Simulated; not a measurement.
# Er2Cr2S, a composed functional: a self-consistent calculation at fixed positions

Program: an electronic-structure code (development build), plane waves with its own PAW datasets. The cell is a crystal's, with a point defect. It was generated, and needn't be a real material.

## Input

Lengths are in Å, energies in eV and positions fractional. Keys for the starting density, mixing and convergence are left out.

```yaml
crystal:
  lattice:
    - [3.643528, -0.006361, -3.557235]
    - [-0.001131, 3.499579, 0.00523]
    - [3.627934, 0.004099, 3.54164]
  atoms:
    - { symbol: Er, position: [0.992963, 0.496651, 0.509337] }
    - { symbol: Er, position: [0.503431, 0.52492, 0.995444] }
    - { symbol: Cr, position: [0.988211, 0.971054, 0.993346] }
    - { symbol: Cr, position: [0.492078, 0.015115, 0.51331] }
    - { symbol: S, position: [0.254295, 0.0244, 0.236732] }
kpoints:
  mp_grid: { grid: [4, 5, 4], shift: [0.0, 0.5, 0.0] }
magnetization:
  spin_polarized: false
scf:
  occupations: { method: fermi_dirac }
  lower_state_search: "off"
hamiltonian:
  pseudopotentials: { kind: paw }
  xc: { exchange: rpw86, correlation: vwn5 }
basis:
  ecutwfc: 420
```

## Result

- Free energy: -32249.0500 eV per cell, -6449.8100 eV per atom (its zero depends on the PAW datasets)
- Energy extrapolated to zero smearing: -32248.5166 eV per cell
- Valence electrons: 78
- k-points at the start of the run: 42
- Spin: not polarised

Electrons near each atom are the smooth valence density's integral over a sphere (radii in Å: Er 1.40, Cr 1.40, S 1.32). The spheres may overlap, only waves up to 11 Å⁻¹ are summed, and the values aren't ionic charges.

| Atom | Electrons |
|---|---|
| Er 1 | 20.23 |
| Er 2 | 20.32 |
| Cr 3 | 13.95 |
| Cr 4 | 13.92 |
| S 5 | 6.94 |

Long-wave Fourier components of the smooth valence density, as its integral over the cell times exp(-iG·r), in electrons:

| h k l | d, Å | Re | Im |
|---|---|---|---|
| 1 0 0 | 5.091 | -0.16 | -3.05 |
| 0 0 1 | 5.069 | 0.44 | -1.40 |
| 1 0 1 | 3.636 | -14.9 | 0.80 |
| 1 0 -1 | 3.549 | -7.82 | 0.50 |
| 0 1 0 | 3.500 | -7.87 | 2.53 |
| 1 -1 0 | 2.887 | 0.24 | -3.28 |
| 0 1 1 | 2.882 | -0.15 | 2.37 |
| 1 1 0 | 2.880 | -0.92 | -3.26 |
| 0 1 -1 | 2.878 | 0.70 | 7.62 |
| 2 0 0 | 2.545 | 40.4 | 2.75 |
| 0 0 2 | 2.534 | 40.2 | -1.78 |
| 1 -1 1 | 2.522 | 40.1 | 1.20 |
| 1 1 1 | 2.521 | 39.8 | -0.27 |
| 1 -1 -1 | 2.496 | 43.4 | 3.11 |

This state isn't known to be the ground state.
